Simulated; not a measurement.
# C2IrRb2, r2SCAN: a self-consistent calculation at fixed positions

Program: an electronic-structure code (development build), plane waves with its own PAW datasets. The cell is a known structure type with other elements put in, then strained and with its atoms displaced. It was generated, and needn't be a real material.

## Input

Lengths are in Å, energies in eV and positions fractional. Keys for the starting density, mixing and convergence are left out.

```yaml
crystal:
  lattice:
    - [5.188808, -0.006225, -0.007821]
    - [-2.599795, 4.548973, 0.07052]
    - [-0.007611, 0.074847, 5.144998]
  atoms:
    - { symbol: C, position: [0.007983, 0.996784, 0.365363] }
    - { symbol: C, position: [0.036823, 0.033187, 0.61718] }
    - { symbol: Ir, position: [0.988551, 0.991897, 0.982186] }
    - { symbol: Rb, position: [0.339766, 0.662571, 0.287304] }
    - { symbol: Rb, position: [0.708883, 0.347543, 0.721116] }
kpoints:
  mp_grid: { grid: [4, 4, 4], shift: [0.5, 0.0, 0.5] }
magnetization:
  spin_polarized: false
scf:
  occupations: { method: cold, width: 0.0278 }
  lower_state_search: "off"
hamiltonian:
  pseudopotentials: { kind: paw }
  xc: r2scan
basis:
  ecutwfc: 500
```

## Result

- Free energy: -19006.6015 eV per cell, -3801.3203 eV per atom (its zero depends on the PAW datasets)
- Energy extrapolated to zero smearing: -19006.6022 eV per cell
- Valence electrons: 43
- k-points at the start of the run: 32
- Spin: not polarised

Electrons near each atom are the smooth valence density's integral over a sphere (radii in Å: C 1.06, Ir 1.40, Rb 1.40). The spheres may overlap, only waves up to 11 Å⁻¹ are summed, and the values aren't ionic charges.

| Atom | Electrons |
|---|---|
| C 1 | 4.24 |
| C 2 | 4.34 |
| Ir 3 | 16.31 |
| Rb 4 | 7.50 |
| Rb 5 | 7.51 |

Long-wave Fourier components of the smooth valence density, as its integral over the cell times exp(-iG·r), in electrons:

| h k l | d, Å | Re | Im |
|---|---|---|---|
| 0 0 1 | 5.143 | 6.72 | 1.41 |
| 0 1 0 | 4.544 | 13.0 | 0.30 |
| 1 -1 0 | 4.511 | 13.1 | 0.79 |
| 1 0 0 | 4.502 | 14.8 | 0.81 |
| 0 1 1 | 3.456 | 17.0 | 1.42 |
| 1 -1 -1 | 3.420 | 0.71 | -0.02 |
| 1 0 1 | 3.408 | -0.13 | 3.71 |
| 1 0 -1 | 3.368 | 16.5 | -0.87 |
| 1 -1 1 | 3.363 | 16.0 | 0.14 |
| 0 1 -1 | 3.357 | 0.29 | -0.06 |
| 1 -2 0 | 2.619 | 19.0 | -0.66 |
| 1 1 0 | 2.614 | 18.7 | -1.08 |
| 2 -1 0 | 2.594 | 18.4 | -1.73 |
| 0 0 2 | 2.572 | 2.18 | 2.23 |

This state isn't known to be the ground state.
